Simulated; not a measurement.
# OsF6K, PBE: a self-consistent calculation at fixed positions

Program: an electronic-structure code (development build), plane waves with its own PAW datasets. The cell is strained, with displaced atoms. It was generated, and needn't be a real material.

## Input

Lengths are in Å, energies in eV and positions fractional. Keys for the starting density, mixing and convergence are left out.

```yaml
crystal:
  lattice:
    - [5.019787, -0.037736, 0.09002]
    - [-0.664848, 5.077217, -0.039498]
    - [-0.533662, -0.747793, 4.873946]
  atoms:
    - { symbol: Os, position: [0.98992, 0.982117, 0.006394] }
    - { symbol: F, position: [0.684487, 0.787593, 0.083199] }
    - { symbol: F, position: [0.105908, 0.69355, 0.777182] }
    - { symbol: F, position: [0.820421, 0.061753, 0.727257] }
    - { symbol: F, position: [0.294586, 0.244095, 0.884212] }
    - { symbol: F, position: [0.874929, 0.275975, 0.21792] }
    - { symbol: F, position: [0.208294, 0.885282, 0.268405] }
    - { symbol: K, position: [0.537783, 0.50403, 0.504257] }
kpoints:
  mp_grid: { grid: [4, 4, 4], shift: [0.5, 0.5, 0.0] }
magnetization:
  spin_polarized: false
scf:
  occupations: { method: fermi_dirac }
  lower_state_search: "off"
hamiltonian:
  pseudopotentials: { kind: paw }
  xc: pbe
basis:
  ecutwfc: 420
```

## Result

- Free energy: -17771.0238 eV per cell, -2221.3780 eV per atom (its zero depends on the PAW datasets)
- Energy extrapolated to zero smearing: -17770.8558 eV per cell
- Valence electrons: 67
- k-points at the start of the run: 32
- Spin: not polarised

Electrons near each atom are the smooth valence density's integral over a sphere (radii in Å: Os 1.40, F 0.96, K 1.40). The spheres may overlap, only waves up to 11 Å⁻¹ are summed, and the values aren't ionic charges.

| Atom | Electrons |
|---|---|
| Os 1 | 16.47 |
| F 2 | 6.78 |
| F 3 | 6.71 |
| F 4 | 6.88 |
| F 5 | 6.66 |
| F 6 | 6.73 |
| F 7 | 6.77 |
| K 8 | 7.80 |

Long-wave Fourier components of the smooth valence density, as the integral over the cell of the density times exp(-iG·r), in electrons:

| h k l | d, Å | Re | Im |
|---|---|---|---|
| 0 1 0 | 5.009 | 14.5 | 2.81 |
| 1 0 0 | 4.943 | 15.2 | 2.17 |
| 0 0 1 | 4.879 | 16.5 | 0.82 |
| 1 -1 0 | 3.821 | 14.7 | 0.87 |
| 0 1 -1 | 3.807 | 14.4 | 2.45 |
| 1 0 -1 | 3.682 | 10.5 | -1.20 |
| 1 0 1 | 3.295 | 16.0 | 0.81 |
| 1 1 0 | 3.277 | 17.4 | 2.11 |
| 0 1 1 | 3.249 | 15.9 | -0.05 |
| 1 -1 1 | 3.060 | 8.80 | 5.74 |
| 1 1 -1 | 2.974 | 12.2 | 5.94 |
| 1 -1 -1 | 2.959 | 11.4 | -1.37 |
| 1 1 1 | 2.522 | -20.4 | -0.36 |
| 0 2 0 | 2.505 | -2.21 | 3.05 |

This state isn't known to be the ground state.
